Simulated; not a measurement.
# BrHgN3O6, r2SCAN: a self-consistent calculation at fixed positions

Program: an electronic-structure code (development build), plane waves with its own PAW datasets. The cell is a known structure type with other elements put in, at an estimated volume. It was generated, and needn't be a real material.

## Input

Lengths are in Å, energies in eV and positions fractional. Keys for the starting density, mixing and convergence are left out.

```yaml
crystal:
  lattice:
    - [5.277251, 0.0, 0.0]
    - [0.0, 5.277251, 0.0]
    - [0.0, 0.0, 5.277251]
  atoms:
    - { symbol: Br, position: [0.0, 0.0, 0.0] }
    - { symbol: Hg, position: [0.5, 0.5, 0.5] }
    - { symbol: "N", position: [0.0, 0.5, 0.5] }
    - { symbol: "N", position: [0.5, 0.0, 0.5] }
    - { symbol: "N", position: [0.5, 0.5, 0.0] }
    - { symbol: O, position: [0.0, 0.24, 0.5] }
    - { symbol: O, position: [0.0, 0.76, 0.5] }
    - { symbol: O, position: [0.5, 0.0, 0.24] }
    - { symbol: O, position: [0.5, 0.0, 0.76] }
    - { symbol: O, position: [0.24, 0.5, 0.0] }
    - { symbol: O, position: [0.76, 0.5, 0.0] }
kpoints:
  mp_grid: { grid: [4, 4, 4], shift: [0.5, 0.5, 0.5] }
magnetization:
  spin_polarized: false
scf:
  occupations: { method: fermi_dirac }
  lower_state_search: "off"
hamiltonian:
  pseudopotentials: { kind: paw }
  xc: r2scan
basis:
  ecutwfc: 500
```

## Result

- Free energy: -21158.7189 eV per cell, -1923.5199 eV per atom (its zero depends on the PAW datasets)
- Energy extrapolated to zero smearing: -21158.5797 eV per cell
- Valence electrons: 78
- k-points at the start of the run: 4
- Spin: not polarised

Electrons near each atom are the smooth valence density's integral over a sphere (radii in Å: Br 1.40, Hg 1.40, N 1.02, O 0.95). The spheres may overlap, only waves up to 11 Å⁻¹ are summed, and the values aren't ionic charges.

| Atom | Electrons |
|---|---|
| Br 1 | 5.90 |
| Hg 2 | 18.52 |
| N 3 | 5.18 |
| N 4 | 5.18 |
| N 5 | 5.18 |
| O 6 | 5.55 |
| O 7 | 5.55 |
| O 8 | 5.55 |
| O 9 | 5.55 |
| O 10 | 5.55 |
| O 11 | 5.55 |

Long-wave Fourier components of the smooth valence density, as its integral over the cell times exp(-iG·r), in electrons:

| h k l | d, Å | Re | Im |
|---|---|---|---|
| 0 0 1 | 5.277 | -15.0 | 0.00 |
| 0 1 0 | 5.277 | -15.0 | 0.00 |
| 1 0 0 | 5.277 | -15.0 | 0.00 |
| 0 1 1 | 3.732 | 5.38 | 0.00 |
| 0 1 -1 | 3.732 | 5.38 | 0.00 |
| 1 0 1 | 3.732 | 5.38 | 0.00 |
| 1 0 -1 | 3.732 | 5.38 | 0.00 |
| 1 1 0 | 3.732 | 5.38 | 0.00 |
| 1 -1 0 | 3.732 | 5.38 | 0.00 |
| 1 1 1 | 3.047 | -2.09 | 0.00 |
| 1 1 -1 | 3.047 | -2.09 | 0.00 |
| 1 -1 1 | 3.047 | -2.09 | 0.00 |
| 1 -1 -1 | 3.047 | -2.09 | 0.00 |
| 0 0 2 | 2.639 | 29.0 | 0.00 |

This state isn't known to be the ground state.
